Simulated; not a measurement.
# Si4Er2Cr2, r2SCAN: a self-consistent calculation at fixed positions

Program: an electronic-structure code (development build), plane waves with its own PAW datasets. The cell is a known structure type with other elements put in, at an estimated volume. It was generated, and needn't be a real material.

## Input

Lengths are in Å, energies in eV and positions fractional. Keys for the starting density, mixing and convergence are left out.

```yaml
crystal:
  lattice:
    - [4.38891089, 0.0, 0.0]
    - [0.0, 3.97884065, 0.0]
    - [-1.71736051, 0.0, 7.923008]
  atoms:
    - { symbol: Si, position: [0.03642, 0.25, 0.09074] }
    - { symbol: Si, position: [0.96358, 0.75, 0.90926] }
    - { symbol: Si, position: [0.66571, 0.25, 0.49133] }
    - { symbol: Si, position: [0.33429, 0.75, 0.50867] }
    - { symbol: Er, position: [0.41301, 0.25, 0.79904], spin: 3.0 }
    - { symbol: Er, position: [0.58699, 0.75, 0.20096], spin: -3.0 }
    - { symbol: Cr, position: [0.11787, 0.25, 0.38695], spin: 3.0 }
    - { symbol: Cr, position: [0.88213, 0.75, 0.61305], spin: -3.0 }
kpoints:
  mp_grid: { grid: [4, 5, 3], shift: [0.5, 0.5, 0.5] }
magnetization:
  spin_polarized: true
scf:
  occupations: { method: fermi_dirac, width: 0.0977 }
hamiltonian:
  pseudopotentials: { kind: paw }
  xc: r2scan
basis:
  ecutwfc: 500
```

## Result

- Free energy: -33524.4710 eV per cell, -4190.5589 eV per atom (its zero depends on the PAW datasets)
- Energy extrapolated to zero smearing: -33524.3899 eV per cell
- Valence electrons: 88
- k-points at the start of the run: 18
- Spin: collinear
- Total spin moment of the cell: about 0.0 μB

Electrons near each atom are the smooth valence density's integral over a sphere (radii in Å: Si 1.40, Er 1.40, Cr 1.40). The spheres may overlap, only waves up to 11 Å⁻¹ are summed, and the values aren't ionic charges. The spin moments are the program's own, from other spheres that don't overlap.

| Atom | Electrons | Spin moment, μB |
|---|---|---|
| Si 1 | 3.52 | -0.04 |
| Si 2 | 3.52 | 0.04 |
| Si 3 | 4.00 | -0.01 |
| Si 4 | 4.00 | 0.01 |
| Er 5 | 19.83 | 2.89 |
| Er 6 | 19.83 | -2.89 |
| Cr 7 | 13.86 | 2.29 |
| Cr 8 | 13.86 | -2.29 |

Long-wave Fourier components of the smooth valence density, as the integral over the cell of the density times exp(-iG·r), in electrons:

| h k l | d, Å | Re | Im |
|---|---|---|---|
| 0 0 1 | 7.923 | -8.66 | 0.00 |
| 1 0 0 | 4.289 | -10.9 | 0.00 |
| 1 0 -1 | 4.159 | -22.6 | 0.00 |
| 0 0 2 | 3.962 | -18.6 | 0.00 |
| 0 1 1 | 3.556 | 14.6 | 0.00 |
| 0 1 -1 | 3.556 | -14.6 | 0.00 |
| 1 0 1 | 3.476 | -9.32 | 0.00 |
| 1 0 -2 | 3.277 | 1.50 | 0.00 |
| 1 1 0 | 2.917 | -25.8 | 0.00 |
| 1 -1 0 | 2.917 | 25.8 | 0.00 |
| 1 1 -1 | 2.875 | 35.4 | 0.00 |
| 1 -1 -1 | 2.875 | -35.4 | 0.00 |
| 0 1 2 | 2.807 | 32.2 | 0.00 |
| 0 1 -2 | 2.807 | -32.2 | 0.00 |

This state isn't known to be the ground state. An open f shell has many self-consistent states, and a run often ends in a higher one.
